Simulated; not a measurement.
# LaB6, r2SCAN: a self-consistent calculation at fixed positions

Program: an electronic-structure code (development build), plane waves with its own PAW datasets. The cell is strained, with displaced atoms. It was generated, and needn't be a real material.

## Input

Lengths are in Å, energies in eV and positions fractional. Keys for the starting density, mixing and convergence are left out.

```yaml
crystal:
  lattice:
    - [4.114883, -0.003229, 0.132474]
    - [-0.003229, 4.251471, -0.163226]
    - [0.132474, -0.163226, 4.063945]
  atoms:
    - { symbol: La, position: [0.026189, 0.002013, 0.008704] }
    - { symbol: B, position: [0.188051, 0.485722, 0.515732] }
    - { symbol: B, position: [0.499823, 0.202516, 0.508395] }
    - { symbol: B, position: [0.784348, 0.503816, 0.501966] }
    - { symbol: B, position: [0.474342, 0.788468, 0.514503] }
    - { symbol: B, position: [0.488549, 0.499528, 0.200273] }
    - { symbol: B, position: [0.488746, 0.505195, 0.782875] }
kpoints:
  mp_grid: { grid: [5, 4, 5], shift: [0.0, 0.0, 0.0] }
magnetization:
  spin_polarized: false
scf:
  occupations: { method: tetrahedron }
  lower_state_search: "off"
hamiltonian:
  pseudopotentials: { kind: paw }
  xc: r2scan
basis:
  ecutwfc: 500
```

## Result

- Free energy: -7207.5697 eV per cell, -1029.6528 eV per atom (its zero depends on the PAW datasets)
- Valence electrons: 29
- k-points at the start of the run: 51
- Spin: not polarised

Electrons near each atom are the smooth valence density's integral over a sphere (radii in Å: La 1.40, B 1.15). The spheres may overlap, only waves up to 11 Å⁻¹ are summed, and the values aren't ionic charges.

| Atom | Electrons |
|---|---|
| La 1 | 8.22 |
| B 2 | 3.70 |
| B 3 | 3.57 |
| B 4 | 3.72 |
| B 5 | 3.63 |
| B 6 | 3.56 |
| B 7 | 3.93 |

Long-wave Fourier components of the smooth valence density, as its integral over the cell times exp(-iG·r), in electrons:

| h k l | d, Å | Re | Im |
|---|---|---|---|
| 0 1 0 | 4.242 | -0.94 | -0.12 |
| 1 0 0 | 4.108 | -0.87 | -1.54 |
| 0 0 1 | 4.048 | -0.96 | 0.25 |
| 0 1 -1 | 3.050 | 5.61 | 0.44 |
| 1 0 1 | 2.982 | 5.19 | -1.00 |
| 1 1 0 | 2.954 | 5.10 | -0.73 |
| 1 -1 0 | 2.948 | 4.95 | -0.43 |
| 0 1 1 | 2.820 | 4.63 | -0.33 |
| 1 0 -1 | 2.795 | 4.36 | -0.10 |
| 1 -1 1 | 2.506 | 4.45 | -0.47 |
| 1 1 -1 | 2.396 | 4.01 | -0.12 |
| 1 1 1 | 2.377 | 3.87 | -0.39 |
| 1 -1 -1 | 2.276 | 3.63 | -0.10 |
| 0 2 0 | 2.121 | 3.29 | -0.06 |

This state isn't known to be the ground state.
